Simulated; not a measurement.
# Cu6S6, r2SCAN: a self-consistent calculation at fixed positions

Program: an electronic-structure code (development build), plane waves with its own PAW datasets. The cell matches entry 9009723 of the Crystallography Open Database, at 0.991 times its volume per atom.

## Input

Lengths are in Å, energies in eV and positions fractional. Keys for the starting density, mixing and convergence are left out.

```yaml
crystal:
  lattice:
    - [3.78449135, 0.0, 0.0]
    - [-1.89224567, 3.27746322, 0.0]
    - [0.0, 0.0, 16.33233332]
  atoms:
    - { symbol: Cu, position: [0.33333, 0.66667, 0.75] }
    - { symbol: Cu, position: [0.66666, 0.33333, 0.25] }
    - { symbol: Cu, position: [0.33333, 0.66667, 0.10724] }
    - { symbol: Cu, position: [0.66666, 0.33333, 0.60724] }
    - { symbol: Cu, position: [0.33333, 0.66667, 0.39276] }
    - { symbol: Cu, position: [0.66667, 0.33334, 0.89276] }
    - { symbol: S, position: [0.33333, 0.66667, 0.25] }
    - { symbol: S, position: [0.66666, 0.33333, 0.75] }
    - { symbol: S, position: [0.0, 0.0, 0.0637] }
    - { symbol: S, position: [0.0, 0.0, 0.5637] }
    - { symbol: S, position: [0.0, 0.0, 0.4363] }
    - { symbol: S, position: [0.0, 0.0, 0.9363] }
kpoints:
  mp_grid: { grid: [6, 6, 2], shift: [0.0, 0.0, 0.5] }
magnetization:
  spin_polarized: false
scf:
  occupations: { method: fermi_dirac, width: 0.0688 }
  lower_state_search: "off"
hamiltonian:
  pseudopotentials: { kind: paw }
  xc: r2scan
basis:
  ecutwfc: 500
```

## Result

- Free energy: -45225.7336 eV per cell, -3768.8111 eV per atom (its zero depends on the PAW datasets)
- Energy extrapolated to zero smearing: -45225.6955 eV per cell
- Valence electrons: 150
- k-points at the start of the run: 7
- Spin: not polarised

Electrons near each atom are the smooth valence density's integral over a sphere (radii in Å: Cu 1.40, S 1.32). The spheres may overlap, only waves up to 11 Å⁻¹ are summed, and the values aren't ionic charges.

| Atom | Electrons |
|---|---|
| Cu 1 | 18.97 |
| Cu 2 | 18.97 |
| Cu 3 | 18.80 |
| Cu 4 | 18.80 |
| Cu 5 | 18.80 |
| Cu 6 | 18.80 |
| S 7 | 5.66 |
| S 8 | 5.66 |
| S 9 | 5.54 |
| S 10 | 5.54 |
| S 11 | 5.54 |
| S 12 | 5.54 |

Long-wave Fourier components of the smooth valence density, as its integral over the cell times exp(-iG·r), in electrons:

| h k l | d, Å | Re | Im |
|---|---|---|---|
| 0 0 2 | 8.166 | -16.2 | 0.00 |
| 0 0 4 | 4.083 | -18.9 | 0.00 |
| 0 1 0 | 3.277 | -36.7 | 0.00 |
| 1 0 0 | 3.277 | -36.7 | 0.00 |
| 1 -1 0 | 3.277 | -36.7 | 0.00 |
| 0 1 1 | 3.213 | 11.5 | 0.00 |
| 0 1 -1 | 3.213 | -11.5 | 0.00 |
| 1 0 1 | 3.213 | -11.5 | 0.00 |
| 1 0 -1 | 3.213 | 11.5 | 0.00 |
| 1 -1 1 | 3.213 | 11.5 | 0.00 |
| 1 -1 -1 | 3.213 | -11.5 | 0.00 |
| 0 1 2 | 3.042 | 18.1 | 0.00 |
| 0 1 -2 | 3.042 | 18.1 | 0.00 |
| 1 0 2 | 3.042 | 18.1 | 0.00 |

This state isn't known to be the ground state.
